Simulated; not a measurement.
# ErAs2Mn2, r2SCAN: a self-consistent calculation at fixed positions

Program: an electronic-structure code (development build), plane waves with its own PAW datasets. The cell is a known structure type with other elements put in, at an estimated volume. It was generated, and needn't be a real material.

## Input

Lengths are in Å, energies in eV and positions fractional. Keys for the starting density, mixing and convergence are left out.

```yaml
crystal:
  lattice:
    - [2.056503, 3.561964, 0.0]
    - [-2.056503, 3.561964, 0.0]
    - [0.0, 0.0, 6.983075]
  atoms:
    - { symbol: Er, position: [0.0, 0.0, 0.0] }
    - { symbol: As, position: [0.3333, 0.3334, 0.26] }
    - { symbol: As, position: [0.6667, 0.6666, 0.74] }
    - { symbol: Mn, position: [0.3333, 0.3334, 0.62] }
    - { symbol: Mn, position: [0.6667, 0.6666, 0.38] }
kpoints:
  mp_grid: { grid: [5, 5, 3], shift: [0.0, 0.0, 0.0] }
magnetization:
  spin_polarized: false
scf:
  occupations: { method: fermi_dirac, width: 0.0295 }
  lower_state_search: standard
hamiltonian:
  pseudopotentials: { kind: paw }
  xc: r2scan
basis:
  ecutwfc: 500
```

## Result

- Free energy: -29634.1541 eV per cell, -5926.8308 eV per atom (its zero depends on the PAW datasets)
- Energy extrapolated to zero smearing: -29634.1103 eV per cell
- Valence electrons: 82
- k-points at the start of the run: 24
- Spin: not polarised

Electrons near each atom are the smooth valence density's integral over a sphere (radii in Å: Er 1.40, As 1.40, Mn 1.40). The spheres may overlap, only waves up to 11 Å⁻¹ are summed, and the values aren't ionic charges.

| Atom | Electrons |
|---|---|
| Er 1 | 19.91 |
| As 2 | 14.29 |
| As 3 | 14.29 |
| Mn 4 | 14.38 |
| Mn 5 | 14.38 |

Long-wave Fourier components of the smooth valence density, as its integral over the cell times exp(-iG·r), in electrons:

| h k l | d, Å | Re | Im |
|---|---|---|---|
| 0 0 1 | 6.983 | -2.02 | 0.00 |
| 0 1 0 | 3.562 | -6.58 | 0.00 |
| 1 0 0 | 3.562 | -6.56 | 0.00 |
| 1 1 0 | 3.562 | -6.56 | 0.00 |
| 0 0 2 | 3.491 | -4.70 | 0.00 |
| 0 1 1 | 3.173 | 18.2 | 0.00 |
| 0 1 -1 | 3.173 | 28.8 | 0.00 |
| 1 0 1 | 3.173 | 18.2 | 0.00 |
| 1 0 -1 | 3.173 | 28.8 | 0.00 |
| 1 1 1 | 3.173 | 28.8 | 0.00 |
| 1 1 -1 | 3.173 | 18.2 | 0.00 |
| 0 1 2 | 2.493 | 7.07 | 0.00 |
| 0 1 -2 | 2.493 | 34.7 | 0.00 |
| 1 0 2 | 2.493 | 7.06 | 0.00 |

This state isn't known to be the ground state.
